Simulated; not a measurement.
# O6V2B2, r2SCAN +U: a self-consistent calculation at fixed positions

Program: an electronic-structure code (development build), plane waves with its own PAW datasets. The cell is disordered. It was generated, and needn't be a real material.

## Input

Lengths are in Å, energies in eV and positions fractional. Keys for the starting density, mixing and convergence are left out.

```yaml
crystal:
  lattice:
    - [3.78032, -0.983905, 0.063327]
    - [-0.375234, 4.590607, 0.141687]
    - [0.051246, 1.509891, 5.471383]
  atoms:
    - { symbol: O, position: [0.767301, 0.505014, 0.365032] }
    - { symbol: O, position: [0.838205, 0.787885, 0.701997] }
    - { symbol: O, position: [0.368742, 0.283069, 0.827023] }
    - { symbol: O, position: [0.079456, 0.316967, 0.353947] }
    - { symbol: O, position: [0.243831, 0.452167, 0.050711] }
    - { symbol: O, position: [0.980126, 0.457744, 0.779344] }
    - { symbol: V, position: [0.830346, 0.969939, 0.053819], spin: 1.0 }
    - { symbol: V, position: [0.350092, 0.796647, 0.458111], spin: 1.0 }
    - { symbol: B, position: [0.266606, 0.850454, 0.85724] }
    - { symbol: B, position: [0.70467, 0.445467, 0.034952] }
kpoints:
  mp_grid: { grid: [5, 4, 4], shift: [0.5, 0.0, 0.0] }
magnetization:
  spin_polarized: true
scf:
  occupations: { method: fermi_dirac, width: 0.0285 }
hamiltonian:
  pseudopotentials: { kind: paw }
  xc: r2scan
  hubbard:
    projectors: all-electron-ortho-atomic
    sites: [{ species: V, l: d, u_eff: 4.26 }]
basis:
  ecutwfc: 500
```

## Result

- Free energy: -9531.0067 eV per cell, -953.1007 eV per atom (its zero depends on the PAW datasets)
- Energy extrapolated to zero smearing: -9531.0042 eV per cell
- Valence electrons: 68
- k-points at the start of the run: 42
- Spin: collinear
- Total spin moment of the cell: about 3.8 μB

Electrons near each atom are the smooth valence density's integral over a sphere (radii in Å: O 0.95, V 1.40, B 1.15). The spheres may overlap, only waves up to 11 Å⁻¹ are summed, and the values aren't ionic charges. The spin moments are the program's own, from other spheres that don't overlap.

| Atom | Electrons | Spin moment, μB |
|---|---|---|
| O 1 | 5.53 | -0.33 |
| O 2 | 5.59 | -0.01 |
| O 3 | 5.59 | 0.00 |
| O 4 | 5.47 | -0.46 |
| O 5 | 5.64 | 0.10 |
| O 6 | 5.65 | 0.01 |
| V 7 | 12.12 | 2.03 |
| V 8 | 11.71 | 2.31 |
| B 9 | 2.70 | -0.20 |
| B 10 | 2.67 | -0.15 |

Long-wave Fourier components of the smooth valence density, as the integral over the cell of the density times exp(-iG·r), in electrons:

| h k l | d, Å | Re | Im |
|---|---|---|---|
| 0 0 1 | 5.416 | 3.38 | 0.07 |
| 0 1 0 | 4.155 | -4.64 | 4.81 |
| 0 1 1 | 3.903 | 2.70 | -9.85 |
| 1 0 0 | 3.682 | 7.30 | -0.45 |
| 1 -1 0 | 3.365 | 0.97 | 8.86 |
| 1 0 1 | 3.134 | 5.43 | 5.93 |
| 1 -1 -1 | 3.130 | 5.52 | 3.47 |
| 1 0 -1 | 2.964 | 3.33 | 5.21 |
| 0 1 -1 | 2.906 | 4.20 | -7.75 |
| 0 0 2 | 2.708 | 5.63 | 7.46 |
| 0 1 2 | 2.658 | 12.7 | -1.54 |
| 1 -1 1 | 2.647 | 17.9 | 7.24 |
| 1 1 0 | 2.390 | -5.25 | 1.86 |
| 1 1 1 | 2.379 | -7.21 | 11.8 |

This state isn't known to be the ground state.
